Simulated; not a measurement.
# Fe2Cu, PBE: a self-consistent calculation at fixed positions

Program: an electronic-structure code (development build), plane waves with its own PAW datasets. The cell is a known structure type with other elements put in, at an estimated volume, with no exact symmetry. It was generated, and needn't be a real material.

## Input

Lengths are in Å, energies in eV and positions fractional. Keys for the starting density, mixing and convergence are left out.

```yaml
crystal:
  lattice:
    - [2.62362362, 0.12404845, -0.01255484]
    - [-1.36370622, 2.23370094, -0.01448745]
    - [-0.15056433, -0.07305772, 6.3752075]
  atoms:
    - { symbol: Fe, position: [0.006031994, 0.992175978, 0.00546232], spin: 2.96, spin_axis: [0.0, 0.0, 1.0] }
    - { symbol: Fe, position: [0.346758674, 0.687226267, 0.337450491], spin: 2.96, spin_axis: [1.0, 0.0, 0.0] }
    - { symbol: Cu, position: [0.662722366, 0.341100957, 0.669609433] }
kpoints:
  mp_grid: { grid: [8, 8, 3], shift: [0.0, 0.0, 0.5] }
magnetization:
  noncollinear: true
  spin_orbit: false
scf:
  occupations: { method: fermi_dirac }
hamiltonian:
  pseudopotentials: { kind: paw }
  xc: pbe
basis:
  ecutwfc: 420
```

## Result

The moments were held by a constraint that the input above leaves out: spin_locking {"lock_directions": true}.

- Free energy: -15585.5330 eV per cell, -5195.1777 eV per atom (its zero depends on the PAW datasets)
- Energy extrapolated to zero smearing: -15585.4793 eV per cell
- Valence electrons: 51
- k-points at the start of the run: 98
- Spin: spinor wavefunctions
- Total spin moment of the cell: about (2.5, 0.0, 2.5) μB

Electrons near each atom are the smooth valence density's integral over a sphere (radii in Å: Fe 1.40, Cu 1.40). The spheres may overlap, only waves up to 11 Å⁻¹ are summed, and the values aren't ionic charges. The spin moments are the program's own, under a smooth weight round each atom that overlaps its neighbours', so an atom can show some of a neighbour's spin and they needn't add up to the total.

| Atom | Electrons | Spin moment (x, y, z), μB |
|---|---|---|
| Fe 1 | 15.65 | 0.01, 0.00, 2.44 |
| Fe 2 | 15.66 | 2.44, 0.00, 0.01 |
| Cu 3 | 18.71 | 0.05, 0.00, 0.04 |

Long-wave Fourier components of the smooth valence density, as its integral over the cell times exp(-iG·r), in electrons:

| h k l | d, Å | Re | Im |
|---|---|---|---|
| 0 0 1 | 6.374 | -1.58 | 2.51 |
| 0 0 2 | 3.187 | -1.54 | -2.97 |
| 1 0 0 | 2.303 | -2.49 | 2.58 |
| 0 1 0 | 2.295 | -0.99 | -1.35 |
| 1 -1 0 | 2.255 | -1.13 | -4.13 |
| 1 0 -1 | 2.190 | 30.2 | -0.04 |
| 0 1 -1 | 2.173 | -2.03 | 4.10 |
| 0 1 1 | 2.146 | 29.6 | -2.05 |
| 1 0 1 | 2.142 | -0.61 | -2.89 |
| 1 -1 -1 | 2.136 | -1.91 | 1.29 |
| 0 0 3 | 2.124 | 29.5 | -2.26 |
| 1 -1 1 | 2.116 | 29.3 | -0.25 |
| 1 0 -2 | 1.898 | -0.64 | -2.46 |
| 0 1 -2 | 1.880 | 26.4 | 0.19 |
